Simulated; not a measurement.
# Fe2Ni, PBE: a self-consistent calculation at fixed positions

Program: an electronic-structure code (development build), plane waves with its own PAW datasets. The cell is a known structure type with other elements put in, at an estimated volume, with no exact symmetry. It was generated, and needn't be a real material.

## Input

Lengths are in Å, energies in eV and positions fractional. Keys for the starting density, mixing and convergence are left out.

```yaml
crystal:
  lattice:
    - [2.556074, 0.00105631, -0.05494279]
    - [-1.28946585, 2.24170464, 0.02813042]
    - [0.30409042, 0.09012991, 6.19004498]
  atoms:
    - { symbol: Fe, position: [0.003278086, 0.991425872, 0.009246114], spin: 2.55, spin_axis: [0.28458, 0.83058, -0.4787] }
    - { symbol: Ni, position: [0.33061218, 0.678932098, 0.329112114], spin: 1.28, spin_axis: [0.34556, -0.80918, -0.47521] }
    - { symbol: Fe, position: [0.666161824, 0.323745916, 0.668065437], spin: 2.55, spin_axis: [-0.52389, -0.2702, 0.8078] }
kpoints:
  mp_grid: { grid: [8, 8, 3], shift: [0.0, 0.5, 0.5] }
magnetization:
  noncollinear: true
  spin_orbit: false
scf:
  occupations: { method: fermi_dirac }
hamiltonian:
  pseudopotentials: { kind: paw }
  xc: pbe
basis:
  ecutwfc: 420
```

## Result

The moments were held by a constraint that the input above leaves out: spin_locking {"lock_directions": true}.

- Free energy: -14800.3563 eV per cell, -4933.4521 eV per atom (its zero depends on the PAW datasets)
- Energy extrapolated to zero smearing: -14800.2787 eV per cell
- Valence electrons: 50
- k-points at the start of the run: 192
- Spin: spinor wavefunctions
- Total spin moment of the cell: about (-0.6, 1.2, 0.8) μB

Electrons near each atom are the smooth valence density's integral over a sphere (radii in Å: Fe 1.40, Ni 1.38). The spheres may overlap, only waves up to 11 Å⁻¹ are summed, and the values aren't ionic charges. The spin moments are the program's own, under a smooth weight round each atom that overlaps its neighbours', so an atom can show some of a neighbour's spin and they needn't add up to the total.

| Atom | Electrons | Spin moment (x, y, z), μB |
|---|---|---|
| Fe 1 | 15.88 | 0.62, 1.81, -1.04 |
| Ni 2 | 17.88 | 0.00, 0.02, 0.00 |
| Fe 3 | 15.81 | -1.19, -0.61, 1.84 |

Long-wave Fourier components of the smooth valence density, as its integral over the cell times exp(-iG·r), in electrons:

| h k l | d, Å | Re | Im |
|---|---|---|---|
| 0 0 1 | 6.195 | -0.57 | -2.81 |
| 0 0 2 | 3.098 | -1.98 | 0.27 |
| 0 1 0 | 2.242 | 0.19 | 2.51 |
| 1 -1 0 | 2.225 | -2.44 | 0.87 |
| 1 0 0 | 2.216 | -0.93 | -2.16 |
| 0 1 1 | 2.118 | 28.5 | -0.14 |
| 1 0 1 | 2.107 | -1.54 | 0.93 |
| 1 -1 1 | 2.106 | 28.2 | -0.42 |
| 0 1 -1 | 2.098 | -2.58 | -0.57 |
| 1 -1 -1 | 2.083 | -0.06 | -2.12 |
| 1 0 -1 | 2.066 | 27.9 | 0.33 |
| 0 0 3 | 2.065 | 27.9 | -0.87 |
| 1 0 2 | 1.829 | 24.8 | -0.47 |
| 0 1 2 | 1.829 | -1.49 | -2.28 |
